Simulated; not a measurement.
# Cl2Au2, a composed functional: a self-consistent calculation at fixed positions

Program: an electronic-structure code (development build), plane waves with its own PAW datasets. The cell is disordered. It was generated, and needn't be a real material.

## Input

Lengths are in Å, energies in eV and positions fractional. Keys for the starting density, mixing and convergence are left out.

```yaml
crystal:
  lattice:
    - [4.647016, 0.692178, 0.603228]
    - [-0.290705, 4.356747, -0.465538]
    - [-0.261743, -0.080183, 4.569703]
  atoms:
    - { symbol: Cl, position: [0.359169, 0.458631, 0.02493] }
    - { symbol: Cl, position: [0.636056, 0.49719, 0.509641] }
    - { symbol: Au, position: [0.748713, 0.938354, 0.103268] }
    - { symbol: Au, position: [0.193697, 0.996622, 0.57828] }
kpoints:
  mp_grid: { grid: [4, 4, 4], shift: [0.5, 0.0, 0.5] }
magnetization:
  spin_polarized: false
scf:
  occupations: { method: gaussian, width: 0.0107 }
  lower_state_search: "off"
hamiltonian:
  pseudopotentials: { kind: paw }
  xc: { exchange: { rpbe: 0.23, slater: 0.77 }, correlation: lyp }
basis:
  ecutwfc: 420
```

## Result

- Free energy: -27772.8065 eV per cell, -6943.2016 eV per atom (its zero depends on the PAW datasets)
- Energy extrapolated to zero smearing: -27772.8065 eV per cell
- Valence electrons: 52
- k-points at the start of the run: 32
- Spin: not polarised

Electrons near each atom are the smooth valence density's integral over a sphere (radii in Å: Cl 1.28, Au 1.40). The spheres may overlap, only waves up to 11 Å⁻¹ are summed, and the values aren't ionic charges.

| Atom | Electrons |
|---|---|
| Cl 1 | 6.02 |
| Cl 2 | 6.02 |
| Au 3 | 17.48 |
| Au 4 | 17.47 |

Long-wave Fourier components of the smooth valence density, as the integral over the cell of the density times exp(-iG·r), in electrons:

| h k l | d, Å | Re | Im |
|---|---|---|---|
| 1 0 0 | 4.712 | -1.47 | 0.84 |
| 0 0 1 | 4.532 | -1.33 | -2.48 |
| 0 1 0 | 4.347 | 18.8 | 4.54 |
| 1 0 1 | 3.400 | 8.91 | 17.2 |
| 0 1 -1 | 3.353 | -4.27 | 3.42 |
| 1 1 0 | 3.323 | 3.96 | 0.56 |
| 1 0 -1 | 3.147 | -15.8 | 11.9 |
| 1 -1 0 | 3.082 | 13.5 | -0.84 |
| 0 1 1 | 2.958 | 0.83 | 1.74 |
| 1 1 -1 | 2.733 | -18.7 | 17.2 |
| 1 -1 1 | 2.730 | 11.7 | 19.8 |
| 1 1 1 | 2.629 | 3.62 | 24.7 |
| 1 -1 -1 | 2.398 | -9.24 | 18.4 |
| 2 0 0 | 2.356 | -16.6 | -6.05 |

This state isn't known to be the ground state.
